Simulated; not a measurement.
# ZrCs2Si2O6, r2SCAN: a self-consistent calculation at fixed positions

Program: an electronic-structure code (development build), plane waves with its own PAW datasets. The cell is a known structure type with other elements put in, at an estimated volume. It was generated, and needn't be a real material.

## Input

Lengths are in Å, energies in eV and positions fractional. Keys for the starting density, mixing and convergence are left out.

```yaml
crystal:
  lattice:
    - [2.865669, 4.963482, 0.0]
    - [-2.865669, 4.963482, 0.0]
    - [0.0, -3.308988, 6.334881]
  atoms:
    - { symbol: Zr, position: [0.0, 0.0, 0.0] }
    - { symbol: Cs, position: [0.20963, 0.20963, 0.62889] }
    - { symbol: Cs, position: [0.79037, 0.79037, 0.37111] }
    - { symbol: Si, position: [0.4033, 0.4034, 0.21] }
    - { symbol: Si, position: [0.5967, 0.5966, 0.79] }
    - { symbol: O, position: [0.25359, 0.25359, 0.21267] }
    - { symbol: O, position: [0.70549, 0.25359, 0.21267] }
    - { symbol: O, position: [0.25359, 0.70549, 0.21267] }
    - { symbol: O, position: [0.29451, 0.74641, 0.78733] }
    - { symbol: O, position: [0.74641, 0.74641, 0.78733] }
    - { symbol: O, position: [0.74641, 0.29451, 0.78733] }
kpoints:
  mp_grid: { grid: [4, 4, 3], shift: [0.0, 0.0, 0.0] }
magnetization:
  spin_polarized: false
scf:
  occupations: { method: fermi_dirac }
  lower_state_search: "off"
hamiltonian:
  pseudopotentials: { kind: paw }
  xc: r2scan
basis:
  ecutwfc: 500
```

## Result

- Free energy: -20265.2142 eV per cell, -1842.2922 eV per atom (its zero depends on the PAW datasets)
- Energy extrapolated to zero smearing: -20265.1136 eV per cell
- Valence electrons: 74
- k-points at the start of the run: 26
- Spin: not polarised

Electrons near each atom are the smooth valence density's integral over a sphere (radii in Å: Zr 1.40, Cs 1.40, Si 1.40, O 0.95). The spheres may overlap, only waves up to 11 Å⁻¹ are summed, and the values aren't ionic charges.

| Atom | Electrons |
|---|---|
| Zr 1 | 9.87 |
| Cs 2 | 6.74 |
| Cs 3 | 6.74 |
| Si 4 | 8.15 |
| Si 5 | 8.15 |
| O 6 | 5.93 |
| O 7 | 5.93 |
| O 8 | 5.93 |
| O 9 | 5.93 |
| O 10 | 5.93 |
| O 11 | 5.93 |

Long-wave Fourier components of the smooth valence density, as its integral over the cell times exp(-iG·r), in electrons:

| h k l | d, Å | Re | Im |
|---|---|---|---|
| 0 0 1 | 6.335 | 9.64 | 0.00 |
| 0 1 0 | 4.802 | 4.14 | 0.00 |
| 1 1 -1 | 4.802 | 4.14 | 0.00 |
| 1 0 0 | 4.802 | 4.14 | 0.00 |
| 0 1 -1 | 4.399 | 10.6 | 0.00 |
| 1 1 0 | 4.399 | 10.6 | 0.00 |
| 1 0 -1 | 4.399 | 10.6 | 0.00 |
| 0 1 1 | 3.432 | -1.83 | 0.00 |
| 1 1 -2 | 3.432 | -1.83 | 0.00 |
| 1 0 1 | 3.432 | -1.83 | 0.00 |
| 0 0 2 | 3.167 | -21.2 | 0.00 |
| 0 1 -2 | 3.018 | 20.5 | 0.00 |
| 1 0 -2 | 3.018 | 20.5 | 0.00 |
| 1 1 1 | 3.018 | 20.5 | 0.00 |

This state isn't known to be the ground state.
